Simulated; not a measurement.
# Sb4V2O10, PBE: a self-consistent calculation at fixed positions

Program: an electronic-structure code (development build), plane waves with its own PAW datasets. The cell is strained, with displaced atoms. It was generated, and needn't be a real material.

## Input

Lengths are in Å, energies in eV and positions fractional. Keys for the starting density, mixing and convergence are left out.

```yaml
crystal:
  lattice:
    - [9.03968384, 2.46645752, -0.04134807]
    - [9.02532727, -2.41256797, -0.042518]
    - [0.52132401, 0.00014172, -5.61712931]
  atoms:
    - { symbol: Sb, position: [0.89637012, 0.44595675, 0.84434943] }
    - { symbol: Sb, position: [0.55757686, 0.11361908, 0.65443968] }
    - { symbol: Sb, position: [0.10535308, 0.56269242, 0.16227572] }
    - { symbol: Sb, position: [0.4536841, 0.87473053, 0.34924588] }
    - { symbol: V, position: [0.37046381, 0.62487096, 0.76383183] }
    - { symbol: V, position: [0.61876949, 0.38667169, 0.23691516] }
    - { symbol: O, position: [0.03574078, 0.95900738, 0.74469876] }
    - { symbol: O, position: [0.96778189, 0.03039096, 0.24341511] }
    - { symbol: O, position: [0.56630579, 0.57562269, 0.9779607] }
    - { symbol: O, position: [0.43478989, 0.42604462, 0.51098447] }
    - { symbol: O, position: [0.42158148, 0.43649205, 0.02013607] }
    - { symbol: O, position: [0.5805646, 0.56408168, 0.47566487] }
    - { symbol: O, position: [0.615003, 0.8026753, 0.64903503] }
    - { symbol: O, position: [0.20412289, 0.37990537, 0.85785422] }
    - { symbol: O, position: [0.3845446, 0.20607494, 0.35761428] }
    - { symbol: O, position: [0.7778688, 0.63420436, 0.15918843] }
kpoints:
  mp_grid: { grid: [4, 4, 3], shift: [0.5, 0.5, 0.5] }
magnetization:
  spin_polarized: false
scf:
  occupations: { method: methfessel_paxton, width: 0.149 }
  lower_state_search: "off"
hamiltonian:
  pseudopotentials: { kind: paw }
  xc: pbe
basis:
  ecutwfc: 420
```

## Result

- Free energy: -37437.9761 eV per cell, -2339.8735 eV per atom (its zero depends on the PAW datasets)
- Energy extrapolated to zero smearing: -37437.9779 eV per cell
- Valence electrons: 146
- k-points at the start of the run: 24
- Spin: not polarised

Electrons near each atom are the smooth valence density's integral over a sphere (radii in Å: Sb 1.40, V 1.40, O 0.95). The spheres may overlap, only waves up to 11 Å⁻¹ are summed, and the values aren't ionic charges.

| Atom | Electrons |
|---|---|
| Sb 1 | 13.11 |
| Sb 2 | 13.21 |
| Sb 3 | 13.15 |
| Sb 4 | 13.47 |
| V 5 | 13.52 |
| V 6 | 13.32 |
| O 7 | 5.64 |
| O 8 | 5.57 |
| O 9 | 5.71 |
| O 10 | 5.69 |
| O 11 | 5.73 |
| O 12 | 5.70 |
| O 13 | 5.74 |
| O 14 | 5.72 |
| O 15 | 5.74 |
| O 16 | 5.79 |

Long-wave Fourier components of the smooth valence density, as its integral over the cell times exp(-iG·r), in electrons:

| h k l | d, Å | Re | Im |
|---|---|---|---|
| 1 1 0 | 8.990 | 3.29 | 0.65 |
| 0 0 1 | 5.615 | 0.73 | -0.77 |
| 1 1 1 | 4.984 | 1.01 | -0.65 |
| 1 0 0 | 4.716 | -32.6 | 0.27 |
| 0 1 0 | 4.702 | -32.9 | 2.39 |
| 1 1 -1 | 4.567 | 2.52 | 0.78 |
| 2 2 0 | 4.495 | 13.7 | 0.96 |
| 2 1 0 | 3.795 | 10.8 | -0.46 |
| 1 2 0 | 3.773 | 11.4 | 0.67 |
| 2 2 1 | 3.688 | 0.69 | 1.93 |
| 1 0 1 | 3.656 | 26.4 | -0.21 |
| 0 1 1 | 3.651 | -24.8 | 1.88 |
| 1 0 -1 | 3.567 | 21.9 | -1.95 |
| 0 1 -1 | 3.560 | -25.6 | -1.02 |

This state isn't known to be the ground state.
